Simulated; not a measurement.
# Ni3Sn4, PBEsol with spin-orbit coupling: a self-consistent calculation at fixed positions

Program: an electronic-structure code (development build), plane waves with its own PAW datasets. The cell matches entry 1538792 of the Crystallography Open Database, at 0.981 times its volume per atom.

## Input

Lengths are in Å, energies in eV and positions fractional. Keys for the starting density, mixing and convergence are left out.

```yaml
crystal:
  lattice:
    - [6.07305224, 2.01772602, 0.0]
    - [6.07305224, -2.01772602, 0.0]
    - [1.22773734, 0.0, -5.00601751]
  atoms:
    - { symbol: Ni, position: [0.22, 0.22, 0.65], spin: 2, spin_axis: [0.23819, 0.0, -0.97122] }
    - { symbol: Ni, position: [0.78, 0.78, 0.35], spin: 2, spin_axis: [0.23819, 0.0, -0.97122] }
    - { symbol: Sn, position: [0.18, 0.18, 0.2] }
    - { symbol: Sn, position: [0.82, 0.82, 0.8] }
    - { symbol: Ni, position: [0.0, 0.0, 0.0], spin: 2, spin_axis: [0.23819, 0.0, -0.97122] }
    - { symbol: Sn, position: [0.428, 0.428, 0.325] }
    - { symbol: Sn, position: [0.572, 0.572, 0.675] }
kpoints:
  mp_grid: { grid: [5, 5, 4], shift: [0.0, 0.0, 0.0] }
magnetization:
  noncollinear: true
  spin_orbit: true
scf:
  occupations: { method: gaussian, width: 0.0114 }
hamiltonian:
  pseudopotentials: { kind: paw_fr }
  xc: pbesol
basis:
  ecutwfc: 420
```

## Result

- Free energy: -41224.8205 eV per cell, -5889.2601 eV per atom (its zero depends on the PAW datasets)
- Energy extrapolated to zero smearing: -41224.8203 eV per cell
- Valence electrons: 110
- k-points at the start of the run: 33
- Spin: spinor wavefunctions, with every site's spin moment under 0.01 μB

Electrons near each atom are the smooth valence density's integral over a sphere (radii in Å: Ni 1.38, Sn 1.40). The spheres may overlap, only waves up to 11 Å⁻¹ are summed, and the values aren't ionic charges.

| Atom | Electrons |
|---|---|
| Ni 1 | 17.98 |
| Ni 2 | 17.98 |
| Sn 3 | 12.46 |
| Sn 4 | 12.46 |
| Ni 5 | 17.68 |
| Sn 6 | 12.41 |
| Sn 7 | 12.41 |

Long-wave Fourier components of the smooth valence density, as its integral over the cell times exp(-iG·r), in electrons:

| h k l | d, Å | Re | Im |
|---|---|---|---|
| 1 1 0 | 5.898 | -14.7 | 0.00 |
| 0 0 1 | 5.006 | -6.07 | 0.00 |
| 1 1 1 | 4.364 | 31.3 | 0.00 |
| 0 1 0 | 3.818 | 11.5 | 0.00 |
| 1 0 0 | 3.818 | 11.5 | 0.00 |
| 1 1 -1 | 3.434 | 13.6 | 0.00 |
| 0 1 1 | 3.155 | 21.1 | 0.00 |
| 1 0 1 | 3.155 | 21.1 | 0.00 |
| 2 2 0 | 2.949 | 26.5 | 0.00 |
| 0 1 -1 | 2.929 | 17.6 | 0.00 |
| 1 0 -1 | 2.929 | 17.6 | 0.00 |
| 2 2 1 | 2.856 | 15.9 | 0.00 |
| 1 2 0 | 2.816 | -19.1 | 0.00 |
| 2 1 0 | 2.816 | -19.1 | 0.00 |

This state isn't known to be the ground state.
